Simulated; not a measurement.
# Ta2O5, r2SCAN: a self-consistent calculation at fixed positions

Program: an electronic-structure code (development build), plane waves with its own PAW datasets. The cell is strained, with displaced atoms. It was generated, and needn't be a real material.

## Input

Lengths are in Å, energies in eV and positions fractional. Keys for the starting density, mixing and convergence are left out.

```yaml
crystal:
  lattice:
    - [2.61727966, 2.27755584, -0.05824615]
    - [2.66471932, -2.33030672, -0.00092127]
    - [1.91105809, 0.0493773, -5.61061611]
  atoms:
    - { symbol: Ta, position: [0.21150924, 0.20684098, 0.73901272] }
    - { symbol: Ta, position: [0.79290515, 0.79958244, 0.27035292] }
    - { symbol: O, position: [0.34967078, 0.02728818, 0.0634727] }
    - { symbol: O, position: [0.983938, 0.64226172, 0.9296758] }
    - { symbol: O, position: [0.78048198, 0.39601519, 0.6773261] }
    - { symbol: O, position: [0.59924141, 0.23317086, 0.31878429] }
    - { symbol: O, position: [0.19590222, 0.81318184, 0.50790978] }
kpoints:
  mp_grid: { grid: [5, 5, 3], shift: [0.0, 0.0, 0.5] }
magnetization:
  spin_polarized: false
scf:
  occupations: { method: fermi_dirac }
  lower_state_search: "off"
hamiltonian:
  pseudopotentials: { kind: paw }
  xc: r2scan
basis:
  ecutwfc: 500
```

## Result

- Free energy: -22732.9241 eV per cell, -3247.5606 eV per atom (its zero depends on the PAW datasets)
- Energy extrapolated to zero smearing: -22732.9237 eV per cell
- Valence electrons: 56
- k-points at the start of the run: 38
- Spin: not polarised

Electrons near each atom are the smooth valence density's integral over a sphere (radii in Å: Ta 1.40, O 0.95). The spheres may overlap, only waves up to 11 Å⁻¹ are summed, and the values aren't ionic charges.

| Atom | Electrons |
|---|---|
| Ta 1 | 12.26 |
| Ta 2 | 12.12 |
| O 3 | 5.82 |
| O 4 | 5.80 |
| O 5 | 6.11 |
| O 6 | 6.09 |
| O 7 | 5.84 |

Long-wave Fourier components of the smooth valence density, as its integral over the cell times exp(-iG·r), in electrons:

| h k l | d, Å | Re | Im |
|---|---|---|---|
| 0 0 1 | 5.588 | -2.05 | 0.52 |
| 0 1 0 | 3.428 | 4.50 | -0.39 |
| 1 0 0 | 3.336 | 4.22 | -0.54 |
| 0 1 1 | 3.243 | 10.2 | -5.99 |
| 1 0 1 | 3.228 | 11.1 | 5.04 |
| 0 0 2 | 2.794 | -6.93 | 0.37 |
| 0 1 -1 | 2.681 | -6.67 | 7.36 |
| 1 1 1 | 2.622 | -0.45 | -0.13 |
| 1 0 -1 | 2.601 | -6.90 | -8.32 |
| 1 1 0 | 2.490 | -6.51 | -0.01 |
| 1 0 2 | 2.453 | -2.36 | -7.84 |
| 0 1 2 | 2.431 | -1.91 | 7.52 |
| 1 -1 0 | 2.303 | -2.46 | -13.9 |
| 1 1 2 | 2.273 | -4.24 | -1.40 |

This state isn't known to be the ground state.
